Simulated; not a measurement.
# BClSe4Bi2, r2SCAN with spin-orbit coupling: a self-consistent calculation at fixed positions

Program: an electronic-structure code (development build), plane waves with its own PAW datasets. The cell is a known structure type with other elements put in, at an estimated volume. It was generated, and needn't be a real material.

## Input

Lengths are in Å, energies in eV and positions fractional. Keys for the starting density, mixing and convergence are left out.

```yaml
crystal:
  lattice:
    - [4.307875, 0.0, 0.0]
    - [0.0, 4.307875, 0.0]
    - [0.0, 0.0, 9.943489]
  atoms:
    - { symbol: B, position: [0.0, 0.0, 0.0] }
    - { symbol: Cl, position: [0.0, 0.0, 0.5] }
    - { symbol: Se, position: [0.5, 0.0, 0.847] }
    - { symbol: Se, position: [0.0, 0.5, 0.847] }
    - { symbol: Se, position: [0.5, 0.0, 0.153] }
    - { symbol: Se, position: [0.0, 0.5, 0.153] }
    - { symbol: Bi, position: [0.5, 0.5, 0.7191] }
    - { symbol: Bi, position: [0.5, 0.5, 0.2809] }
kpoints:
  mp_grid: { grid: [4, 4, 2], shift: [0.0, 0.0, 0.5] }
magnetization:
  noncollinear: true
  spin_orbit: true
scf:
  occupations: { method: fermi_dirac }
hamiltonian:
  pseudopotentials: { kind: paw_fr }
  xc: r2scan
basis:
  ecutwfc: 500
```

## Result

- Free energy: -47886.6521 eV per cell, -5985.8315 eV per atom (its zero depends on the PAW datasets)
- Energy extrapolated to zero smearing: -47886.5802 eV per cell
- Valence electrons: 104
- k-points at the start of the run: 6
- Spin: spinor wavefunctions, with every site's spin moment under 0.01 μB

Electrons near each atom are the smooth valence density's integral over a sphere (radii in Å: B 1.15, Cl 1.28, Se 1.40, Bi 1.40). The spheres may overlap, only waves up to 11 Å⁻¹ are summed, and the values aren't ionic charges.

| Atom | Electrons |
|---|---|
| B 1 | 2.14 |
| Cl 2 | 6.15 |
| Se 3 | 15.26 |
| Se 4 | 15.26 |
| Se 5 | 15.26 |
| Se 6 | 15.26 |
| Bi 7 | 13.14 |
| Bi 8 | 13.14 |

Long-wave Fourier components of the smooth valence density, as its integral over the cell times exp(-iG·r), in electrons:

| h k l | d, Å | Re | Im |
|---|---|---|---|
| 0 0 1 | 9.944 | 25.8 | 0.00 |
| 0 0 2 | 4.972 | -32.1 | 0.00 |
| 0 1 0 | 4.308 | -14.0 | 0.00 |
| 1 0 0 | 4.308 | -14.0 | 0.00 |
| 0 1 1 | 3.953 | 0.85 | 0.00 |
| 0 1 -1 | 3.953 | 0.85 | 0.00 |
| 1 0 1 | 3.953 | 0.85 | 0.00 |
| 1 0 -1 | 3.953 | 0.85 | 0.00 |
| 0 0 3 | 3.314 | -37.8 | 0.00 |
| 0 1 2 | 3.256 | 21.2 | 0.00 |
| 0 1 -2 | 3.256 | 21.2 | 0.00 |
| 1 0 2 | 3.256 | 21.2 | 0.00 |
| 1 0 -2 | 3.256 | 21.2 | 0.00 |
| 1 1 0 | 3.046 | -23.2 | 0.00 |

This state isn't known to be the ground state.
